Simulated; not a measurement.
# SeK2, PBE: a self-consistent calculation at fixed positions

Program: an electronic-structure code (development build), plane waves with its own PAW datasets. The cell is a known structure type with other elements put in, then strained and with its atoms displaced. It was generated, and needn't be a real material.

## Input

Lengths are in Å, energies in eV and positions fractional. Keys for the starting density, mixing and convergence are left out.

```yaml
crystal:
  lattice:
    - [0.011937, 3.710345, 3.901189]
    - [3.724762, 0.015307, 3.897818]
    - [3.782397, 3.764609, -0.042327]
  atoms:
    - { symbol: Se, position: [0.089108, 0.94526, 0.041711] }
    - { symbol: K, position: [0.232785, 0.253317, 0.248372] }
    - { symbol: K, position: [0.826339, 0.762708, 0.705518] }
kpoints:
  mp_grid: { grid: [4, 4, 4], shift: [0.5, 0.5, 0.5] }
magnetization:
  spin_polarized: false
scf:
  occupations: { method: fermi_dirac }
  lower_state_search: "off"
hamiltonian:
  pseudopotentials: { kind: paw }
  xc: pbe
basis:
  ecutwfc: 420
```

## Result

- Free energy: -8547.5818 eV per cell, -2849.1939 eV per atom (its zero depends on the PAW datasets)
- Energy extrapolated to zero smearing: -8547.5818 eV per cell
- Valence electrons: 34
- k-points at the start of the run: 32
- Spin: not polarised

Electrons near each atom are the smooth valence density's integral over a sphere (radii in Å: Se 1.40, K 1.40). The spheres may overlap, only waves up to 11 Å⁻¹ are summed, and the values aren't ionic charges.

| Atom | Electrons |
|---|---|
| Se 1 | 15.05 |
| K 2 | 7.88 |
| K 3 | 7.86 |

Long-wave Fourier components of the smooth valence density, as its integral over the cell times exp(-iG·r), in electrons:

| h k l | d, Å | Re | Im |
|---|---|---|---|
| 0 0 1 | 4.444 | 11.4 | -3.78 |
| 1 1 1 | 4.380 | 9.53 | -5.99 |
| 1 0 0 | 4.358 | 15.1 | -7.85 |
| 0 1 0 | 4.353 | 13.0 | 4.52 |
| 1 1 0 | 3.920 | 1.14 | -0.01 |
| 0 1 1 | 3.747 | 0.57 | -0.10 |
| 1 0 1 | 3.729 | -3.30 | -8.60 |
| 1 0 -1 | 2.725 | 17.6 | -5.66 |
| 0 1 -1 | 2.716 | 17.2 | 4.02 |
| 1 2 1 | 2.693 | 18.7 | -2.61 |
| 2 1 1 | 2.689 | 12.8 | -10.8 |
| 1 1 2 | 2.668 | 16.3 | -6.26 |
| 1 -1 0 | 2.619 | 14.5 | -8.88 |
| 1 1 -1 | 2.362 | 12.1 | -0.83 |

This state isn't known to be the ground state.
